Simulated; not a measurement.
# GeNi8Li3, PBE: a self-consistent calculation at fixed positions

Program: an electronic-structure code (development build), plane waves with its own PAW datasets. The cell is a known structure type with other elements put in, then strained and with its atoms displaced. It was generated, and needn't be a real material.

## Input

Lengths are in Å, energies in eV and positions fractional. Keys for the starting density, mixing and convergence are left out.

```yaml
crystal:
  lattice:
    - [2.631917, 4.579668, -0.003489]
    - [2.64081, -4.584807, 0.003999]
    - [1.767933, 0.002331, -4.941046]
  atoms:
    - { symbol: Ge, position: [0.990156, 0.002049, 0.004181] }
    - { symbol: Ni, position: [0.327146, 0.661586, 0.999712] }
    - { symbol: Ni, position: [0.663305, 0.332777, 0.017447] }
    - { symbol: Li, position: [0.166251, 0.838123, 0.511777] }
    - { symbol: Li, position: [0.843303, 0.149875, 0.5064] }
    - { symbol: Li, position: [0.500929, 0.501017, 0.500728] }
    - { symbol: Ni, position: [0.754313, 0.751952, 0.786071] }
    - { symbol: Ni, position: [0.244995, 0.246814, 0.230967] }
    - { symbol: Ni, position: [0.389607, 0.080318, 0.785472] }
    - { symbol: Ni, position: [0.920181, 0.602146, 0.227334] }
    - { symbol: Ni, position: [0.579617, 0.900082, 0.225375] }
    - { symbol: Ni, position: [0.091263, 0.407269, 0.759229] }
kpoints:
  mp_grid: { grid: [4, 4, 4], shift: [0.0, 0.5, 0.0] }
magnetization:
  spin_polarized: false
scf:
  occupations: { method: fermi_dirac }
  lower_state_search: "off"
hamiltonian:
  pseudopotentials: { kind: paw }
  xc: pbe
basis:
  ecutwfc: 420
```

## Result

- Free energy: -51614.7438 eV per cell, -4301.2286 eV per atom (its zero depends on the PAW datasets)
- Energy extrapolated to zero smearing: -51614.5175 eV per cell
- Valence electrons: 167
- k-points at the start of the run: 32
- Spin: not polarised

Electrons near each atom are the smooth valence density's integral over a sphere (radii in Å: Ge 1.40, Ni 1.38, Li 1.40). The spheres may overlap, only waves up to 11 Å⁻¹ are summed, and the values aren't ionic charges.

| Atom | Electrons |
|---|---|
| Ge 1 | 15.44 |
| Ni 2 | 19.15 |
| Ni 3 | 18.99 |
| Li 4 | 3.88 |
| Li 5 | 3.85 |
| Li 6 | 4.03 |
| Ni 7 | 18.55 |
| Ni 8 | 18.52 |
| Ni 9 | 18.40 |
| Ni 10 | 18.50 |
| Ni 11 | 18.53 |
| Ni 12 | 18.37 |

Long-wave Fourier components of the smooth valence density, as its integral over the cell times exp(-iG·r), in electrons:

| h k l | d, Å | Re | Im |
|---|---|---|---|
| 0 0 1 | 4.941 | 51.5 | -2.11 |
| 1 -1 0 | 4.582 | 2.63 | 0.40 |
| 0 1 0 | 4.370 | -2.95 | 2.06 |
| 1 0 0 | 4.361 | -1.73 | -3.28 |
| 0 1 1 | 3.894 | -0.32 | 2.45 |
| 1 0 1 | 3.892 | -2.01 | 3.29 |
| 1 -1 1 | 3.363 | -3.73 | -0.31 |
| 1 -1 -1 | 3.357 | -1.45 | -2.74 |
| 0 1 -1 | 2.878 | -3.88 | 0.88 |
| 1 0 -1 | 2.874 | -8.71 | -0.55 |
| 1 -2 0 | 2.604 | 28.3 | 0.76 |
| 2 -1 0 | 2.599 | 28.1 | 1.86 |
| 1 1 1 | 2.596 | 18.8 | 0.04 |
| 1 -2 -1 | 2.491 | -33.8 | 1.16 |

This state isn't known to be the ground state.
